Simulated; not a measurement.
# As2B2Sm2, r2SCAN: a self-consistent calculation at fixed positions

Program: an electronic-structure code (development build), plane waves with its own PAW datasets. The cell is a known structure type with other elements put in, then strained and with its atoms displaced. It was generated, and needn't be a real material.

## Input

Lengths are in Å, energies in eV and positions fractional. Keys for the starting density, mixing and convergence are left out.

```yaml
crystal:
  lattice:
    - [3.556074, 0.036615, 0.000409]
    - [0.036615, 3.510533, -0.007792]
    - [0.000926, -0.017633, 7.976574]
  atoms:
    - { symbol: As, position: [0.2397, 0.253988, 0.611713] }
    - { symbol: As, position: [0.762085, 0.746406, 0.383844] }
    - { symbol: B, position: [0.765135, 0.246718, 0.004961] }
    - { symbol: B, position: [0.233154, 0.746849, 0.99915] }
    - { symbol: Sm, position: [0.248903, 0.237356, 0.251314] }
    - { symbol: Sm, position: [0.75326, 0.761448, 0.746134] }
kpoints:
  mp_grid: { grid: [5, 5, 3], shift: [0.5, 0.0, 0.5] }
magnetization:
  spin_polarized: false
scf:
  occupations: { method: fermi_dirac }
  lower_state_search: standard
hamiltonian:
  pseudopotentials: { kind: paw }
  xc: r2scan
basis:
  ecutwfc: 500
```

## Result

- Free energy: -26545.7478 eV per cell, -4424.2913 eV per atom (its zero depends on the PAW datasets)
- Energy extrapolated to zero smearing: -26545.5701 eV per cell
- Valence electrons: 68
- k-points at the start of the run: 38
- Spin: not polarised

Electrons near each atom are the smooth valence density's integral over a sphere (radii in Å: As 1.40, B 1.15, Sm 1.40). The spheres may overlap, only waves up to 11 Å⁻¹ are summed, and the values aren't ionic charges.

| Atom | Electrons |
|---|---|
| As 1 | 14.36 |
| As 2 | 14.36 |
| B 3 | 2.34 |
| B 4 | 2.34 |
| Sm 5 | 14.05 |
| Sm 6 | 14.02 |

Long-wave Fourier components of the smooth valence density, as its integral over the cell times exp(-iG·r), in electrons:

| h k l | d, Å | Re | Im |
|---|---|---|---|
| 0 0 1 | 7.976 | -16.3 | -0.38 |
| 0 0 2 | 3.988 | -14.9 | -0.37 |
| 1 0 0 | 3.555 | 2.20 | -0.02 |
| 0 1 0 | 3.510 | 0.99 | 0.00 |
| 1 0 1 | 3.248 | -5.43 | 0.08 |
| 1 0 -1 | 3.247 | 3.78 | 0.02 |
| 0 1 -1 | 3.218 | 4.95 | 0.13 |
| 0 1 1 | 3.207 | -4.21 | -0.04 |
| 0 0 3 | 2.659 | 13.0 | 0.36 |
| 1 0 2 | 2.654 | -17.5 | -0.41 |
| 1 0 -2 | 2.654 | 17.8 | -0.60 |
| 0 1 -2 | 2.641 | 16.6 | -0.51 |
| 0 1 2 | 2.629 | -18.9 | -0.50 |
| 1 1 0 | 2.524 | -30.1 | 0.21 |

This state isn't known to be the ground state.
